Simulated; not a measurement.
# Se8Cu4Ce4, PBE: a self-consistent calculation at fixed positions

Program: an electronic-structure code (development build), plane waves with its own PAW datasets. The cell is disordered. It was generated, and needn't be a real material.

## Input

Lengths are in Å, energies in eV and positions fractional. Keys for the starting density, mixing and convergence are left out.

```yaml
crystal:
  lattice:
    - [7.558122, -1.109172, 0.144865]
    - [-0.435486, 7.203667, -0.799677]
    - [-0.181799, 1.396937, 7.097602]
  atoms:
    - { symbol: Se, position: [0.76527, 0.467803, 0.051058] }
    - { symbol: Se, position: [0.808453, 0.381078, 0.718396] }
    - { symbol: Se, position: [0.416264, 0.1157, 0.293839] }
    - { symbol: Se, position: [0.428679, 0.436641, 0.107473] }
    - { symbol: Se, position: [0.569792, 0.585837, 0.719575] }
    - { symbol: Se, position: [0.596907, 0.423285, 0.421541] }
    - { symbol: Se, position: [0.16385, 0.017194, 0.552069] }
    - { symbol: Se, position: [0.675388, 0.784536, 0.097335] }
    - { symbol: Cu, position: [0.414069, 0.698027, 0.408636] }
    - { symbol: Cu, position: [0.891232, 0.767738, 0.822327] }
    - { symbol: Cu, position: [0.183406, 0.365785, 0.664684] }
    - { symbol: Cu, position: [0.468563, 0.187544, 0.707774] }
    - { symbol: Ce, position: [0.305213, 0.783531, 0.905168] }
    - { symbol: Ce, position: [0.973828, 0.14501, 0.03192] }
    - { symbol: Ce, position: [0.759804, 0.013946, 0.480934] }
    - { symbol: Ce, position: [0.990077, 0.64179, 0.383064] }
kpoints:
  mp_grid: { grid: [3, 3, 3], shift: [0.0, 0.0, 0.0] }
magnetization:
  spin_polarized: false
scf:
  occupations: { method: fermi_dirac }
  lower_state_search: "off"
hamiltonian:
  pseudopotentials: { kind: paw }
  xc: pbe
basis:
  ecutwfc: 420
```

## Result

- Free energy: -96555.8180 eV per cell, -6034.7386 eV per atom (its zero depends on the PAW datasets)
- Energy extrapolated to zero smearing: -96555.1953 eV per cell
- Valence electrons: 252
- k-points at the start of the run: 14
- Spin: not polarised

Electrons near each atom are the smooth valence density's integral over a sphere (radii in Å: Se 1.40, Cu 1.40, Ce 1.40). The spheres may overlap, only waves up to 11 Å⁻¹ are summed, and the values aren't ionic charges.

| Atom | Electrons |
|---|---|
| Se 1 | 15.14 |
| Se 2 | 15.10 |
| Se 3 | 14.96 |
| Se 4 | 15.03 |
| Se 5 | 15.08 |
| Se 6 | 15.15 |
| Se 7 | 14.95 |
| Se 8 | 15.05 |
| Cu 9 | 18.26 |
| Cu 10 | 18.38 |
| Cu 11 | 18.18 |
| Cu 12 | 18.33 |
| Ce 13 | 9.25 |
| Ce 14 | 9.27 |
| Ce 15 | 9.30 |
| Ce 16 | 9.28 |

Long-wave Fourier components of the smooth valence density, as its integral over the cell times exp(-iG·r), in electrons:

| h k l | d, Å | Re | Im |
|---|---|---|---|
| 1 0 0 | 7.476 | -39.1 | 15.0 |
| 0 0 1 | 7.209 | -19.5 | 25.2 |
| 0 1 0 | 7.083 | -32.9 | -1.44 |
| 1 -1 0 | 5.760 | 35.6 | -31.7 |
| 0 1 1 | 5.267 | 3.16 | 7.94 |
| 1 0 -1 | 5.235 | 13.9 | 4.74 |
| 1 0 1 | 5.145 | 10.8 | 52.0 |
| 0 1 -1 | 4.862 | -21.9 | 21.9 |
| 1 1 0 | 4.688 | 1.87 | -14.9 |
| 1 -1 -1 | 4.682 | -1.57 | -3.19 |
| 1 -1 1 | 4.338 | 20.2 | 7.50 |
| 1 1 1 | 4.008 | -12.0 | -10.7 |
| 1 1 -1 | 3.857 | -6.58 | 11.3 |
| 2 0 0 | 3.738 | 7.48 | 20.8 |

This state isn't known to be the ground state.
